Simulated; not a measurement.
# Rb2KF6V, PBE: a self-consistent calculation at fixed positions

Program: an electronic-structure code (development build), plane waves with its own PAW datasets. The cell is strained, with displaced atoms. It was generated, and needn't be a real material.

## Input

Lengths are in Å, energies in eV and positions fractional. Keys for the starting density, mixing and convergence are left out.

```yaml
crystal:
  lattice:
    - [0.009703, 4.298333, 4.343573]
    - [4.388955, 0.009165, 4.34411]
    - [4.364326, 4.274241, 0.033794]
  atoms:
    - { symbol: Rb, position: [0.272941, 0.24397, 0.251762] }
    - { symbol: Rb, position: [0.732285, 0.766815, 0.761522] }
    - { symbol: K, position: [0.522933, 0.494369, 0.539336] }
    - { symbol: F, position: [0.760675, 0.262396, 0.241388] }
    - { symbol: F, position: [0.249866, 0.755402, 0.208871] }
    - { symbol: F, position: [0.224088, 0.745691, 0.800565] }
    - { symbol: F, position: [0.782006, 0.189036, 0.809531] }
    - { symbol: F, position: [0.178801, 0.200824, 0.820937] }
    - { symbol: F, position: [0.744264, 0.807808, 0.218024] }
    - { symbol: V, position: [0.971576, 0.034575, 0.995257] }
kpoints:
  mp_grid: { grid: [4, 4, 4], shift: [0.5, 0.5, 0.5] }
magnetization:
  spin_polarized: false
scf:
  occupations: { method: fermi_dirac }
  lower_state_search: "off"
hamiltonian:
  pseudopotentials: { kind: paw }
  xc: pbe
basis:
  ecutwfc: 420
```

## Result

- Free energy: -15843.3329 eV per cell, -1584.3333 eV per atom (its zero depends on the PAW datasets)
- Energy extrapolated to zero smearing: -15843.1607 eV per cell
- Valence electrons: 82
- k-points at the start of the run: 32
- Spin: not polarised

Electrons near each atom are the smooth valence density's integral over a sphere (radii in Å: Rb 1.40, K 1.40, F 0.96, V 1.40). The spheres may overlap, only waves up to 11 Å⁻¹ are summed, and the values aren't ionic charges.

| Atom | Electrons |
|---|---|
| Rb 1 | 7.47 |
| Rb 2 | 7.46 |
| K 3 | 8.07 |
| F 4 | 6.71 |
| F 5 | 6.70 |
| F 6 | 6.71 |
| F 7 | 6.90 |
| F 8 | 6.87 |
| F 9 | 6.74 |
| V 10 | 14.57 |

Long-wave Fourier components of the smooth valence density, as its integral over the cell times exp(-iG·r), in electrons:

| h k l | d, Å | Re | Im |
|---|---|---|---|
| 1 1 1 | 5.016 | 10.1 | 2.56 |
| 0 1 0 | 5.001 | 10.5 | -1.93 |
| 1 0 0 | 5.001 | 7.18 | 3.42 |
| 0 0 1 | 4.964 | 14.7 | 0.71 |
| 0 1 1 | 4.372 | 17.0 | -0.79 |
| 1 1 0 | 4.327 | 19.3 | -1.55 |
| 1 0 1 | 4.282 | 17.8 | 2.49 |
| 1 2 1 | 3.087 | 12.1 | -1.58 |
| 1 -1 0 | 3.064 | 10.5 | 7.49 |
| 1 0 -1 | 3.063 | 13.3 | -3.82 |
| 2 1 1 | 3.055 | 12.2 | -5.12 |
| 1 1 2 | 3.054 | 11.9 | -1.23 |
| 0 1 -1 | 3.032 | 14.1 | -2.39 |
| 0 2 1 | 2.635 | 4.94 | -2.24 |

This state isn't known to be the ground state.
